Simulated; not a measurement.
# TlSe2Ir2, PBEsol: a self-consistent calculation at fixed positions

Program: an electronic-structure code (development build), plane waves with its own PAW datasets. The cell is a known structure type with other elements put in, then strained and with its atoms displaced. It was generated, and needn't be a real material.

## Input

Lengths are in Å, energies in eV and positions fractional. Keys for the starting density, mixing and convergence are left out.

```yaml
crystal:
  lattice:
    - [0.109385, 3.875223, 0.091004]
    - [3.706313, 0.109385, 0.039551]
    - [1.838479, 1.832688, -6.694253]
  atoms:
    - { symbol: Tl, position: [0.989732, 0.949495, 0.026035] }
    - { symbol: Se, position: [0.329858, 0.313828, 0.315029] }
    - { symbol: Se, position: [0.743737, 0.641001, 0.717346] }
    - { symbol: Ir, position: [0.718189, 0.284637, 0.526979] }
    - { symbol: Ir, position: [0.265036, 0.78499, 0.492631] }
kpoints:
  mp_grid: { grid: [5, 5, 3], shift: [0.5, 0.5, 0.5] }
magnetization:
  spin_polarized: false
scf:
  occupations: { method: gaussian, width: 0.0438 }
  lower_state_search: "off"
hamiltonian:
  pseudopotentials: { kind: paw }
  xc: pbesol
basis:
  ecutwfc: 420
```

## Result

- Free energy: -45738.8473 eV per cell, -9147.7695 eV per atom (its zero depends on the PAW datasets)
- Energy extrapolated to zero smearing: -45738.8452 eV per cell
- Valence electrons: 79
- k-points at the start of the run: 38
- Spin: not polarised

Electrons near each atom are the smooth valence density's integral over a sphere (radii in Å: Tl 1.40, Se 1.40, Ir 1.40). The spheres may overlap, only waves up to 11 Å⁻¹ are summed, and the values aren't ionic charges.

| Atom | Electrons |
|---|---|
| Tl 1 | 11.21 |
| Se 2 | 16.17 |
| Se 3 | 15.89 |
| Ir 4 | 16.69 |
| Ir 5 | 16.92 |

Long-wave Fourier components of the smooth valence density, as its integral over the cell times exp(-iG·r), in electrons:

| h k l | d, Å | Re | Im |
|---|---|---|---|
| 0 0 1 | 6.753 | -27.8 | 0.93 |
| 1 0 0 | 3.764 | -1.43 | 1.85 |
| 1 0 1 | 3.673 | -10.0 | 5.79 |
| 0 1 0 | 3.587 | -4.51 | 0.82 |
| 0 1 1 | 3.553 | -5.42 | -0.09 |
| 0 0 2 | 3.377 | 10.1 | -1.29 |
| 1 0 -1 | 3.003 | 33.2 | -0.63 |
| 0 1 -1 | 2.886 | 23.6 | 8.32 |
| 1 0 2 | 2.869 | 22.4 | -8.59 |
| 0 1 2 | 2.833 | 21.6 | 0.12 |
| 1 1 1 | 2.753 | 6.43 | 1.98 |
| 1 -1 0 | 2.601 | 7.00 | -13.0 |
| 1 1 0 | 2.593 | 8.57 | 0.54 |
| 1 1 2 | 2.509 | 23.7 | -5.18 |

This state isn't known to be the ground state.
